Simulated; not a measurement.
# BrCu, a composed functional: a self-consistent calculation at fixed positions

Program: an electronic-structure code (development build), plane waves with its own PAW datasets. The cell is a crystal's, with a point defect. It was generated, and needn't be a real material.

## Input

Lengths are in Å, energies in eV and positions fractional. Keys for the starting density, mixing and convergence are left out.

```yaml
crystal:
  lattice:
    - [3.408261, -0.024623, 0.033258]
    - [-0.024623, 3.313261, -0.005891]
    - [0.041443, -0.007341, 4.078542]
  atoms:
    - { symbol: Br, position: [0.941946, 0.005353, 0.014751] }
    - { symbol: Cu, position: [0.492394, 0.534585, 0.486023] }
kpoints:
  mp_grid: { grid: [5, 5, 5], shift: [0.5, 0.5, 0.5] }
magnetization:
  spin_polarized: false
scf:
  occupations: { method: fermi_dirac }
  lower_state_search: "off"
hamiltonian:
  pseudopotentials: { kind: paw }
  xc: { exchange: rpw86, correlation: none }
basis:
  ecutwfc: 420
```

## Result

- Free energy: -9386.4007 eV per cell, -4693.2004 eV per atom (its zero depends on the PAW datasets)
- Energy extrapolated to zero smearing: -9386.3963 eV per cell
- Valence electrons: 26
- k-points at the start of the run: 63
- Spin: not polarised

Electrons near each atom are the smooth valence density's integral over a sphere (radii in Å: Br 1.40, Cu 1.40). The spheres may overlap, only waves up to 11 Å⁻¹ are summed, and the values aren't ionic charges.

| Atom | Electrons |
|---|---|
| Br 1 | 6.02 |
| Cu 2 | 17.88 |

Long-wave Fourier components of the smooth valence density, as its integral over the cell times exp(-iG·r), in electrons:

| h k l | d, Å | Re | Im |
|---|---|---|---|
| 0 0 1 | 4.078 | -11.8 | -1.83 |
| 1 0 0 | 3.408 | -12.0 | 0.54 |
| 0 1 0 | 3.313 | -11.4 | 3.16 |
| 1 0 1 | 2.641 | 15.7 | 2.42 |
| 1 0 -1 | 2.590 | 15.4 | 0.35 |
| 0 1 -1 | 2.576 | 14.9 | -3.95 |
| 0 1 1 | 2.567 | 15.4 | -2.00 |
| 1 -1 0 | 2.393 | 14.0 | 4.02 |
| 1 1 0 | 2.358 | 14.1 | -1.68 |
| 1 -1 1 | 2.079 | -10.2 | -3.82 |
| 1 1 1 | 2.052 | -10.8 | 1.16 |
| 1 -1 -1 | 2.049 | -10.8 | -1.66 |
| 0 0 2 | 2.039 | 12.3 | 1.88 |
| 1 1 -1 | 2.031 | -10.5 | 3.31 |

This state isn't known to be the ground state.
